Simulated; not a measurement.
# SiK3F6, a composed functional: a self-consistent calculation at fixed positions

Program: an electronic-structure code (development build), plane waves with its own PAW datasets. The cell is a known structure type with other elements put in, then strained and with its atoms displaced. It was generated, and needn't be a real material.

## Input

Lengths are in Å, energies in eV and positions fractional. Keys for the starting density, mixing and convergence are left out.

```yaml
crystal:
  lattice:
    - [-0.018439, 4.415997, 4.329964]
    - [4.518238, -0.06454, 4.376066]
    - [4.462331, 4.406191, -0.008633]
  atoms:
    - { symbol: Si, position: [0.032501, 0.980619, 0.016704] }
    - { symbol: K, position: [0.262095, 0.249706, 0.232389] }
    - { symbol: K, position: [0.76896, 0.742626, 0.728789] }
    - { symbol: K, position: [0.484014, 0.50206, 0.516939] }
    - { symbol: F, position: [0.795499, 0.219339, 0.193902] }
    - { symbol: F, position: [0.218867, 0.788451, 0.196994] }
    - { symbol: F, position: [0.215489, 0.799371, 0.783266] }
    - { symbol: F, position: [0.809702, 0.199197, 0.782982] }
    - { symbol: F, position: [0.21149, 0.221891, 0.775947] }
    - { symbol: F, position: [0.79353, 0.814397, 0.199238] }
kpoints:
  mp_grid: { grid: [4, 4, 4], shift: [0.0, 0.0, 0.0] }
magnetization:
  spin_polarized: false
scf:
  occupations: { method: fermi_dirac }
  lower_state_search: "off"
hamiltonian:
  pseudopotentials: { kind: paw }
  xc:
    exchange: { pbe: { weight: 1.0, kappa: 0.515, mu: 0.1874 } }
    correlation: { pbe: { weight: 1.0, beta: 0.0437 } }
basis:
  ecutwfc: 420
```

## Result

- Free energy: -10064.2731 eV per cell, -1006.4273 eV per atom (its zero depends on the PAW datasets)
- Energy extrapolated to zero smearing: -10064.2400 eV per cell
- Valence electrons: 73
- k-points at the start of the run: 36
- Spin: not polarised

Electrons near each atom are the smooth valence density's integral over a sphere (radii in Å: Si 1.40, K 1.40, F 0.96). The spheres may overlap, only waves up to 11 Å⁻¹ are summed, and the values aren't ionic charges.

| Atom | Electrons |
|---|---|
| Si 1 | 5.53 |
| K 2 | 7.79 |
| K 3 | 7.79 |
| K 4 | 7.90 |
| F 5 | 6.69 |
| F 6 | 6.79 |
| F 7 | 6.70 |
| F 8 | 6.67 |
| F 9 | 6.71 |
| F 10 | 6.73 |

Long-wave Fourier components of the smooth valence density, as its integral over the cell times exp(-iG·r), in electrons:

| h k l | d, Å | Re | Im |
|---|---|---|---|
| 0 1 0 | 5.182 | 5.45 | -0.27 |
| 1 0 0 | 5.109 | 5.72 | -1.55 |
| 0 0 1 | 5.097 | 5.23 | 1.33 |
| 1 1 1 | 5.083 | 6.41 | -0.41 |
| 0 1 1 | 4.499 | 9.80 | -1.99 |
| 1 0 1 | 4.443 | 9.83 | 0.67 |
| 1 1 0 | 4.357 | 9.87 | 0.94 |
| 1 -1 0 | 3.188 | 8.57 | 1.12 |
| 1 2 1 | 3.143 | 9.03 | 3.41 |
| 1 1 2 | 3.135 | 8.51 | -0.05 |
| 0 1 -1 | 3.130 | 8.58 | 0.28 |
| 1 0 -1 | 3.117 | 7.85 | -1.04 |
| 2 1 1 | 3.092 | 8.64 | 0.33 |
| 0 2 1 | 2.724 | -4.42 | 0.99 |

This state isn't known to be the ground state.
